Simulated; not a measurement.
# Te4Pb2I2, a composed functional: a self-consistent calculation at fixed positions

Program: an electronic-structure code (development build), plane waves with its own PAW datasets. The cell is a known structure type with other elements put in, at an estimated volume. It was generated, and needn't be a real material.

## Input

Lengths are in Å, energies in eV and positions fractional. Keys for the starting density, mixing and convergence are left out.

```yaml
crystal:
  lattice:
    - [4.202949, 0.0, 0.0]
    - [0.0, 13.034737, 0.0]
    - [0.0, 0.0, 4.912767]
  atoms:
    - { symbol: Te, position: [0.5, 0.08158, 0.19745] }
    - { symbol: Te, position: [0.5, 0.41842, 0.19745] }
    - { symbol: Te, position: [0.5, 0.91842, 0.80255] }
    - { symbol: Te, position: [0.5, 0.58158, 0.80255] }
    - { symbol: Pb, position: [0.0, 0.0, 0.5] }
    - { symbol: Pb, position: [0.0, 0.5, 0.5] }
    - { symbol: I, position: [0.0, 0.25, 0.73103] }
    - { symbol: I, position: [0.0, 0.75, 0.26897] }
kpoints:
  mp_grid: { grid: [3, 1, 2], shift: [0, 0, 0] }
magnetization:
  spin_polarized: false
scf:
  occupations: { method: fermi_dirac }
hamiltonian:
  pseudopotentials: { kind: paw }
  xc:
    exchange: hjs_pbesol
    correlation: pbesol
    exx: { coeff: 0.227, omega: 0.21 }
basis:
  ecutwfc: 420
```

## Result

The hybrid ran on the mesh above. Its free energy and density were then corrected to a 4×2×4 mesh, by adding the change that a PBEsol run showed between the two meshes.

- Free energy: -66195.9007 eV per cell, -8274.4876 eV per atom (its zero depends on the PAW datasets)
- Valence electrons: 126
- k-points at the start of the run: 4
- Spin: not polarised

Electrons near each atom are the smooth valence density's integral over a sphere (radii in Å: Te 1.40, Pb 1.40, I 1.40). The spheres may overlap, only waves up to 11 Å⁻¹ are summed, and the values aren't ionic charges.

| Atom | Electrons |
|---|---|
| Te 1 | 14.10 |
| Te 2 | 14.10 |
| Te 3 | 14.10 |
| Te 4 | 14.10 |
| Pb 5 | 12.14 |
| Pb 6 | 12.14 |
| I 7 | 15.02 |
| I 8 | 15.02 |

Long-wave Fourier components of the smooth valence density, as its integral over the cell times exp(-iG·r), in electrons:

| h k l | d, Å | Re | Im |
|---|---|---|---|
| 0 2 0 | 6.517 | 22.6 | 0.00 |
| 0 0 1 | 4.913 | -8.00 | 0.00 |
| 0 1 1 | 4.597 | 3.60 | 0.00 |
| 0 1 -1 | 4.597 | -3.60 | 0.00 |
| 1 0 0 | 4.203 | -2.31 | 0.00 |
| 0 2 1 | 3.923 | -8.31 | 0.00 |
| 0 2 -1 | 3.923 | -8.31 | 0.00 |
| 1 2 0 | 3.532 | -27.8 | 0.00 |
| 1 -2 0 | 3.532 | -27.8 | 0.00 |
| 0 4 0 | 3.259 | 19.7 | 0.00 |
| 0 3 1 | 3.255 | -59.4 | 0.00 |
| 0 3 -1 | 3.255 | 59.4 | 0.00 |
| 1 0 1 | 3.194 | -31.2 | 0.00 |
| 1 0 -1 | 3.194 | -31.2 | 0.00 |

This state isn't known to be the ground state.
